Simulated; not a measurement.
# Si2Cu2Hg2, revPBE with spin-orbit coupling: a self-consistent calculation at fixed positions

Program: an electronic-structure code (development build), plane waves with its own PAW datasets. The cell is a known structure type with other elements put in, then strained and with its atoms displaced. It was generated, and needn't be a real material.

## Input

Lengths are in Å, energies in eV and positions fractional. Keys for the starting density, mixing and convergence are left out.

```yaml
crystal:
  lattice:
    - [2.296721, 3.616022, -0.008276]
    - [-1.841743, 3.35334, -0.134072]
    - [0.214432, -0.140092, 6.98536]
  atoms:
    - { symbol: Si, position: [0.319118, 0.305382, 0.749138] }
    - { symbol: Si, position: [0.67944, 0.630886, 0.224367] }
    - { symbol: Cu, position: [0.340591, 0.310911, 0.252888] }
    - { symbol: Cu, position: [0.663406, 0.657171, 0.764012] }
    - { symbol: Hg, position: [0.968564, 0.006927, 0.017937] }
    - { symbol: Hg, position: [0.008929, 0.981708, 0.500067] }
kpoints:
  mp_grid: { grid: [5, 5, 3], shift: [0.0, 0.5, 0.5] }
magnetization:
  noncollinear: true
  spin_orbit: true
scf:
  occupations: { method: fermi_dirac, width: 0.0496 }
hamiltonian:
  pseudopotentials: { kind: paw_fr }
  xc: revpbe
basis:
  ecutwfc: 420
```

## Result

- Free energy: -42260.6300 eV per cell, -7043.4383 eV per atom (its zero depends on the PAW datasets)
- Energy extrapolated to zero smearing: -42260.6198 eV per cell
- Valence electrons: 86
- k-points at the start of the run: 38
- Spin: spinor wavefunctions, with every site's spin moment under 0.01 μB

Electrons near each atom are the smooth valence density's integral over a sphere (radii in Å: Si 1.40, Cu 1.40, Hg 1.40). The spheres may overlap, only waves up to 11 Å⁻¹ are summed, and the values aren't ionic charges.

| Atom | Electrons |
|---|---|
| Si 1 | 3.32 |
| Si 2 | 3.47 |
| Cu 3 | 18.77 |
| Cu 4 | 18.75 |
| Hg 5 | 18.72 |
| Hg 6 | 18.62 |

Long-wave Fourier components of the smooth valence density, as its integral over the cell times exp(-iG·r), in electrons:

| h k l | d, Å | Re | Im |
|---|---|---|---|
| 0 0 1 | 6.970 | 1.61 | -2.05 |
| 1 0 0 | 3.752 | 10.6 | 2.26 |
| 0 0 2 | 3.485 | -6.12 | -0.35 |
| 1 1 0 | 3.461 | 10.4 | 1.23 |
| 1 0 1 | 3.352 | -24.0 | 3.86 |
| 0 1 0 | 3.345 | 11.6 | -0.71 |
| 1 0 -1 | 3.257 | 21.9 | 5.99 |
| 1 1 -1 | 3.159 | -24.5 | -0.77 |
| 0 1 -1 | 3.109 | 23.4 | 3.04 |
| 1 1 1 | 3.044 | 22.9 | 0.10 |
| 0 1 1 | 2.931 | -24.5 | -4.09 |
| 1 0 2 | 2.598 | 35.1 | -2.31 |
| 1 1 -2 | 2.515 | 32.6 | 6.82 |
| 1 0 -2 | 2.511 | 35.8 | 5.15 |

This state isn't known to be the ground state.
